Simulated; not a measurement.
# Pd2O2Cs6, PBEsol: a self-consistent calculation at fixed positions

Program: an electronic-structure code (development build), plane waves with its own PAW datasets. The cell is a known structure type with other elements put in, at an estimated volume. It was generated, and needn't be a real material.

## Input

Lengths are in Å, energies in eV and positions fractional. Keys for the starting density, mixing and convergence are left out.

```yaml
crystal:
  lattice:
    - [7.85130388, 0.0, 0.0]
    - [-3.92565194, 6.7994301, 0.0]
    - [0.0, 0.0, 7.07920937]
  atoms:
    - { symbol: Pd, position: [0.6667, 0.3333, 0.25] }
    - { symbol: Pd, position: [0.3334, 0.6667, 0.75] }
    - { symbol: O, position: [0.0, 0.0, 0.0] }
    - { symbol: O, position: [0.0, 0.0, 0.5] }
    - { symbol: Cs, position: [0.1598, 0.3196, 0.25] }
    - { symbol: Cs, position: [0.8402, 0.1598, 0.75] }
    - { symbol: Cs, position: [0.6804, 0.8402, 0.25] }
    - { symbol: Cs, position: [0.8402, 0.6804, 0.75] }
    - { symbol: Cs, position: [0.1598, 0.8402, 0.25] }
    - { symbol: Cs, position: [0.3196, 0.1598, 0.75] }
kpoints:
  mp_grid: { grid: [3, 3, 3], shift: [0.0, 0.0, 0.0] }
magnetization:
  spin_polarized: false
scf:
  occupations: { method: gaussian, width: 0.1248 }
  lower_state_search: "off"
hamiltonian:
  pseudopotentials: { kind: paw }
  xc: pbesol
basis:
  ecutwfc: 420
```

## Result

- Free energy: -48447.8731 eV per cell, -4844.7873 eV per atom (its zero depends on the PAW datasets)
- Energy extrapolated to zero smearing: -48447.8453 eV per cell
- Valence electrons: 102
- k-points at the start of the run: 8
- Spin: not polarised

Electrons near each atom are the smooth valence density's integral over a sphere (radii in Å: Pd 1.40, O 0.95, Cs 1.40). The spheres may overlap, only waves up to 11 Å⁻¹ are summed, and the values aren't ionic charges.

| Atom | Electrons |
|---|---|
| Pd 1 | 17.05 |
| Pd 2 | 17.05 |
| O 3 | 5.51 |
| O 4 | 5.51 |
| Cs 5 | 6.70 |
| Cs 6 | 6.70 |
| Cs 7 | 6.70 |
| Cs 8 | 6.70 |
| Cs 9 | 6.70 |
| Cs 10 | 6.70 |

Long-wave Fourier components of the smooth valence density, as its integral over the cell times exp(-iG·r), in electrons:

| h k l | d, Å | Re | Im |
|---|---|---|---|
| 0 1 0 | 6.799 | 4.51 | 0.00 |
| 1 0 0 | 6.799 | 4.50 | 0.01 |
| 1 -1 0 | 6.799 | 4.50 | 0.01 |
| 0 1 1 | 4.904 | -17.5 | 0.00 |
| 0 1 -1 | 4.904 | 17.5 | 0.00 |
| 1 0 1 | 4.904 | 17.5 | -0.01 |
| 1 0 -1 | 4.904 | -17.5 | 0.01 |
| 1 -1 1 | 4.904 | -17.5 | 0.01 |
| 1 -1 -1 | 4.904 | 17.5 | -0.01 |
| 1 1 0 | 3.926 | 29.6 | -0.01 |
| 1 -2 0 | 3.926 | 29.6 | -0.01 |
| 2 -1 0 | 3.926 | 29.6 | -0.02 |
| 0 0 2 | 3.540 | -40.1 | 0.00 |
| 0 2 0 | 3.400 | -14.1 | 0.00 |

This state isn't known to be the ground state.
